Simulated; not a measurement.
# Te2Rh2, a composed functional: a self-consistent calculation at fixed positions

Program: an electronic-structure code (development build), plane waves with its own PAW datasets. The cell matches entry 4124647 of the Crystallography Open Database, at 0.995 times its volume per atom.

## Input

Lengths are in Å, energies in eV and positions fractional. Keys for the starting density, mixing and convergence are left out.

```yaml
crystal:
  lattice:
    - [3.98369184, 0.0, 0.0]
    - [-1.99184592, 3.44997697, 0.0]
    - [0.0, 0.0, 5.65105158]
  atoms:
    - { symbol: Te, position: [0.3333, 0.6667, 0.25] }
    - { symbol: Te, position: [0.6666, 0.3333, 0.75] }
    - { symbol: Rh, position: [0.0, 0.0, 0.0] }
    - { symbol: Rh, position: [0.0, 0.0, 0.5] }
kpoints:
  mp_grid: { grid: [5, 5, 3], shift: [0.0, 0.0, 0.5] }
magnetization:
  spin_polarized: false
scf:
  occupations: { method: cold, width: 0.0359 }
  lower_state_search: "off"
hamiltonian:
  pseudopotentials: { kind: paw }
  xc: { exchange: rpw86, correlation: pbe }
basis:
  ecutwfc: 420
```

## Result

- Free energy: -26956.8777 eV per cell, -6739.2194 eV per atom (its zero depends on the PAW datasets)
- Energy extrapolated to zero smearing: -26956.8774 eV per cell
- Valence electrons: 66
- k-points at the start of the run: 18
- Spin: not polarised

Electrons near each atom are the smooth valence density's integral over a sphere (radii in Å: Te 1.40, Rh 1.40). The spheres may overlap, only waves up to 11 Å⁻¹ are summed, and the values aren't ionic charges.

| Atom | Electrons |
|---|---|
| Te 1 | 14.26 |
| Te 2 | 14.26 |
| Rh 3 | 16.45 |
| Rh 4 | 16.45 |

Long-wave Fourier components of the smooth valence density, as its integral over the cell times exp(-iG·r), in electrons:

| h k l | d, Å | Re | Im |
|---|---|---|---|
| 1 0 0 | 3.450 | 13.4 | 0.00 |
| 1 -1 0 | 3.450 | 13.4 | 0.00 |
| 0 1 0 | 3.450 | 13.4 | 0.00 |
| 1 0 1 | 2.945 | -15.9 | -0.01 |
| 1 0 -1 | 2.945 | 15.9 | 0.01 |
| 1 -1 1 | 2.945 | 15.9 | 0.01 |
| 1 -1 -1 | 2.945 | -15.9 | -0.01 |
| 0 1 1 | 2.945 | 16.0 | 0.00 |
| 0 1 -1 | 2.945 | -16.0 | 0.00 |
| 0 0 2 | 2.825 | 2.77 | 0.00 |
| 1 0 2 | 2.186 | 22.0 | 0.00 |
| 1 0 -2 | 2.186 | 22.0 | 0.00 |
| 1 -1 2 | 2.186 | 22.0 | 0.00 |
| 1 -1 -2 | 2.186 | 22.0 | 0.00 |

This state isn't known to be the ground state.
